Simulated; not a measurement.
# Y3Ga3Al3, r2SCAN: a self-consistent calculation at fixed positions

Program: an electronic-structure code (development build), plane waves with its own PAW datasets. The cell is a known structure type with other elements put in, then strained and with its atoms displaced. It was generated, and needn't be a real material.

## Input

Lengths are in Å, energies in eV and positions fractional. Keys for the starting density, mixing and convergence are left out.

```yaml
crystal:
  lattice:
    - [3.606494, 6.27105, 0.044237]
    - [-3.559105, 6.24369, 0.053348]
    - [-0.00554, 0.034263, 4.386438]
  atoms:
    - { symbol: "Y", position: [0.571064, 0.428336, 0.499058] }
    - { symbol: "Y", position: [0.436107, 0.002556, 0.49519] }
    - { symbol: "Y", position: [0.999294, 0.569733, 0.506113] }
    - { symbol: Ga, position: [0.326153, 0.337448, 0.003289] }
    - { symbol: Ga, position: [0.659185, 0.670567, 0.992045] }
    - { symbol: Ga, position: [0.011608, 0.982874, 0.488786] }
    - { symbol: Al, position: [0.269771, 0.747861, 0.008317] }
    - { symbol: Al, position: [0.753171, 0.002354, 0.998163] }
    - { symbol: Al, position: [0.99732, 0.252805, 0.007112] }
kpoints:
  mp_grid: { grid: [3, 3, 4], shift: [0.5, 0.5, 0.5] }
magnetization:
  spin_polarized: false
scf:
  occupations: { method: fermi_dirac, width: 0.143 }
  lower_state_search: "off"
hamiltonian:
  pseudopotentials: { kind: paw }
  xc: r2scan
basis:
  ecutwfc: 500
```

## Result

- Free energy: -24576.2421 eV per cell, -2730.6936 eV per atom (its zero depends on the PAW datasets)
- Energy extrapolated to zero smearing: -24576.0700 eV per cell
- Valence electrons: 81
- k-points at the start of the run: 18
- Spin: not polarised

Electrons near each atom are the smooth valence density's integral over a sphere (radii in Å: Y 1.40, Ga 1.40, Al 1.40). The spheres may overlap, only waves up to 11 Å⁻¹ are summed, and the values aren't ionic charges.

| Atom | Electrons |
|---|---|
| Y 1 | 8.84 |
| Y 2 | 8.84 |
| Y 3 | 8.84 |
| Ga 4 | 12.20 |
| Ga 5 | 12.23 |
| Ga 6 | 12.03 |
| Al 7 | 1.98 |
| Al 8 | 1.89 |
| Al 9 | 1.91 |

Long-wave Fourier components of the smooth valence density, as its integral over the cell times exp(-iG·r), in electrons:

| h k l | d, Å | Re | Im |
|---|---|---|---|
| 1 1 0 | 6.257 | -5.37 | 0.36 |
| 1 0 0 | 6.239 | -5.61 | -0.95 |
| 0 1 0 | 6.198 | -5.34 | 1.29 |
| 0 0 1 | 4.386 | -7.08 | -0.55 |
| 1 1 1 | 3.618 | -13.3 | -1.94 |
| 2 1 0 | 3.617 | 22.0 | 9.00 |
| 1 0 1 | 3.597 | -14.7 | -0.46 |
| 0 1 1 | 3.597 | -14.6 | -1.88 |
| 1 2 0 | 3.593 | 21.8 | -6.64 |
| 1 -1 0 | 3.583 | 21.4 | -8.53 |
| 1 0 -1 | 3.579 | -13.1 | 0.46 |
| 1 1 -1 | 3.565 | -14.1 | 0.02 |
| 0 1 -1 | 3.563 | -13.2 | 0.51 |
| 2 2 0 | 3.128 | 12.1 | -0.16 |

This state isn't known to be the ground state.
